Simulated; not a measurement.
# Cs2Cu4Br6, r2SCAN: a self-consistent calculation at fixed positions

Program: an electronic-structure code (development build), plane waves with its own PAW datasets. The cell is a slab in vacuum. It was generated, and needn't be a real material.

## Input

Lengths are in Å, energies in eV and positions fractional. Keys for the starting density, mixing and convergence are left out.

```yaml
crystal:
  lattice:
    - [5.941937, 0.0, 0.0]
    - [0.253579, 8.004293, 0.0]
    - [0.0, 0.0, 19.540728]
  atoms:
    - { symbol: Cs, position: [0.756784, 0.618797, 0.129239] }
    - { symbol: Cs, position: [0.232839, 0.16655, 0.254955] }
    - { symbol: Cu, position: [0.029954, 0.634147, 0.325456] }
    - { symbol: Cu, position: [0.477034, 0.108014, 0.064556] }
    - { symbol: Cu, position: [0.968399, 0.119342, 0.055937] }
    - { symbol: Cu, position: [0.481385, 0.684184, 0.317291] }
    - { symbol: Br, position: [0.75704, 0.895809, 0.32459] }
    - { symbol: Br, position: [0.214232, 0.846789, 0.037903] }
    - { symbol: Br, position: [0.724112, 0.391996, 0.319927] }
    - { symbol: Br, position: [0.249744, 0.349907, 0.067716] }
    - { symbol: Br, position: [0.242376, 0.686221, 0.240833] }
    - { symbol: Br, position: [0.771153, 0.053769, 0.145885] }
kpoints:
  mp_grid: { grid: [3, 3, 1], shift: [0.0, 0.5, 0.0] }
magnetization:
  spin_polarized: false
scf:
  occupations: { method: fermi_dirac }
  lower_state_search: "off"
hamiltonian:
  pseudopotentials: { kind: paw }
  xc: r2scan
basis:
  ecutwfc: 500
```

## Result

- Free energy: -54662.1426 eV per cell, -4555.1786 eV per atom (its zero depends on the PAW datasets)
- Energy extrapolated to zero smearing: -54662.1426 eV per cell
- Valence electrons: 136
- k-points at the start of the run: 5
- Spin: not polarised

Electrons near each atom are the smooth valence density's integral over a sphere (radii in Å: Cs 1.40, Cu 1.40, Br 1.40). The spheres may overlap, only waves up to 11 Å⁻¹ are summed, and the values aren't ionic charges.

| Atom | Electrons |
|---|---|
| Cs 1 | 6.67 |
| Cs 2 | 6.67 |
| Cu 3 | 18.49 |
| Cu 4 | 18.37 |
| Cu 5 | 18.45 |
| Cu 6 | 18.72 |
| Br 7 | 6.14 |
| Br 8 | 6.09 |
| Br 9 | 6.07 |
| Br 10 | 6.15 |
| Br 11 | 6.58 |
| Br 12 | 6.27 |

Long-wave Fourier components of the smooth valence density, as its integral over the cell times exp(-iG·r), in electrons:

| h k l | d, Å | Re | Im |
|---|---|---|---|
| 0 0 1 | 19.541 | 35.9 | -91.9 |
| 0 0 2 | 9.770 | -10.5 | -8.48 |
| 0 1 0 | 8.004 | 9.82 | 8.69 |
| 0 1 1 | 7.407 | 51.9 | -25.9 |
| 0 1 -1 | 7.407 | 14.7 | -37.6 |
| 0 0 3 | 6.514 | 56.1 | -25.3 |
| 0 1 2 | 6.192 | -6.82 | -64.8 |
| 0 1 -2 | 6.192 | 65.9 | -1.23 |
| 1 0 0 | 5.939 | 2.19 | -4.31 |
| 1 0 1 | 5.682 | 0.66 | -4.53 |
| 1 0 -1 | 5.682 | 2.56 | -4.68 |
| 1 0 2 | 5.075 | 3.48 | -0.70 |
| 1 0 -2 | 5.075 | 2.45 | -1.52 |
| 0 1 3 | 5.052 | -31.7 | -7.33 |

This state isn't known to be the ground state.
